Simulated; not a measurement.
# Nd3GeO, PBE: a self-consistent calculation at fixed positions

Program: an electronic-structure code (development build), plane waves with its own PAW datasets. The cell is a slab in vacuum. It was generated, and needn't be a real material.

## Input

Lengths are in Å, energies in eV and positions fractional. Keys for the starting density, mixing and convergence are left out.

```yaml
crystal:
  lattice:
    - [4.747338, 0.0, 0.0]
    - [-0.068571, -4.68565, 0.0]
    - [0.0, 0.0, 12.725989]
  atoms:
    - { symbol: Nd, position: [0.966808, 0.99365, 0.27004] }
    - { symbol: Nd, position: [0.958165, 0.535013, 0.094729] }
    - { symbol: Nd, position: [0.474694, 0.005682, 0.100597] }
    - { symbol: Ge, position: [0.448068, 0.535048, 0.288866] }
    - { symbol: O, position: [0.049191, 0.049595, 0.112948] }
kpoints:
  mp_grid: { grid: [4, 4, 1], shift: [0.5, 0.0, 0.0] }
magnetization:
  spin_polarized: false
scf:
  occupations: { method: fermi_dirac }
  lower_state_search: "off"
hamiltonian:
  pseudopotentials: { kind: paw }
  xc: pbe
basis:
  ecutwfc: 420
```

## Result

- Free energy: -26852.1779 eV per cell, -5370.4356 eV per atom (its zero depends on the PAW datasets)
- Energy extrapolated to zero smearing: -26851.4121 eV per cell
- Valence electrons: 62
- k-points at the start of the run: 8
- Spin: not polarised

Electrons near each atom are the smooth valence density's integral over a sphere (radii in Å: Nd 1.40, Ge 1.40, O 0.95). The spheres may overlap, only waves up to 11 Å⁻¹ are summed, and the values aren't ionic charges.

| Atom | Electrons |
|---|---|
| Nd 1 | 11.79 |
| Nd 2 | 11.72 |
| Nd 3 | 11.87 |
| Ge 4 | 12.72 |
| O 5 | 5.85 |

Long-wave Fourier components of the smooth valence density, as its integral over the cell times exp(-iG·r), in electrons:

| h k l | d, Å | Re | Im |
|---|---|---|---|
| 0 0 1 | 12.726 | 21.2 | -45.7 |
| 0 0 2 | 6.363 | -14.0 | -18.6 |
| 1 0 0 | 4.747 | 3.08 | -2.42 |
| 0 1 0 | 4.686 | 3.39 | 3.23 |
| 1 0 1 | 4.447 | 3.13 | -1.05 |
| 1 0 -1 | 4.447 | 7.55 | 1.62 |
| 0 1 1 | 4.397 | 8.19 | -2.39 |
| 0 1 -1 | 4.397 | 2.55 | 1.58 |
| 0 0 3 | 4.242 | 3.01 | -5.04 |
| 1 0 2 | 3.805 | 2.80 | -5.72 |
| 1 0 -2 | 3.805 | 1.74 | 8.78 |
| 0 1 2 | 3.773 | 0.17 | -10.2 |
| 0 1 -2 | 3.773 | 2.62 | 5.99 |
| 1 -1 0 | 3.359 | 6.97 | 1.70 |

This state isn't known to be the ground state.
